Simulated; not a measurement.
# LuRh3B, r2SCAN: a self-consistent calculation at fixed positions

Program: an electronic-structure code (development build), plane waves with its own PAW datasets. The cell is a known structure type with other elements put in, at an estimated volume. It was generated, and needn't be a real material.

## Input

Lengths are in Å, energies in eV and positions fractional. Keys for the starting density, mixing and convergence are left out.

```yaml
crystal:
  lattice:
    - [4.228679, 0.0, 0.0]
    - [0.0, 4.228679, 0.0]
    - [0.0, 0.0, 4.228679]
  atoms:
    - { symbol: Lu, position: [0.0, 0.0, 0.0] }
    - { symbol: Rh, position: [0.0, 0.5, 0.5] }
    - { symbol: Rh, position: [0.5, 0.0, 0.5] }
    - { symbol: Rh, position: [0.5, 0.5, 0.0] }
    - { symbol: B, position: [0.5, 0.5, 0.5] }
kpoints:
  mp_grid: { grid: [4, 4, 4], shift: [0.0, 0.0, 0.0] }
magnetization:
  spin_polarized: false
scf:
  occupations: { method: fermi_dirac, width: 0.1191 }
  lower_state_search: "off"
hamiltonian:
  pseudopotentials: { kind: paw }
  xc: r2scan
basis:
  ecutwfc: 500
```

## Result

- Free energy: -34150.2846 eV per cell, -6830.0569 eV per atom (its zero depends on the PAW datasets)
- Energy extrapolated to zero smearing: -34150.2227 eV per cell
- Valence electrons: 79
- k-points at the start of the run: 10
- Spin: not polarised

Electrons near each atom are the smooth valence density's integral over a sphere (radii in Å: Lu 1.40, Rh 1.40, B 1.15). The spheres may overlap, only waves up to 11 Å⁻¹ are summed, and the values aren't ionic charges.

| Atom | Electrons |
|---|---|
| Lu 1 | 22.88 |
| Rh 2 | 16.41 |
| Rh 3 | 16.41 |
| Rh 4 | 16.41 |
| B 5 | 3.31 |

Long-wave Fourier components of the smooth valence density, as its integral over the cell times exp(-iG·r), in electrons:

| h k l | d, Å | Re | Im |
|---|---|---|---|
| 0 0 1 | 4.229 | 4.85 | 0.00 |
| 0 1 0 | 4.229 | 4.85 | 0.00 |
| 1 0 0 | 4.229 | 4.85 | 0.00 |
| 0 1 1 | 2.990 | 7.73 | 0.00 |
| 0 1 -1 | 2.990 | 7.73 | 0.00 |
| 1 0 1 | 2.990 | 7.73 | 0.00 |
| 1 0 -1 | 2.990 | 7.73 | 0.00 |
| 1 1 0 | 2.990 | 7.73 | 0.00 |
| 1 -1 0 | 2.990 | 7.73 | 0.00 |
| 1 1 1 | 2.441 | 40.2 | 0.00 |
| 1 1 -1 | 2.441 | 40.2 | 0.00 |
| 1 -1 1 | 2.441 | 40.2 | 0.00 |
| 1 -1 -1 | 2.441 | 40.2 | 0.00 |
| 0 0 2 | 2.114 | 35.5 | 0.00 |

This state isn't known to be the ground state.
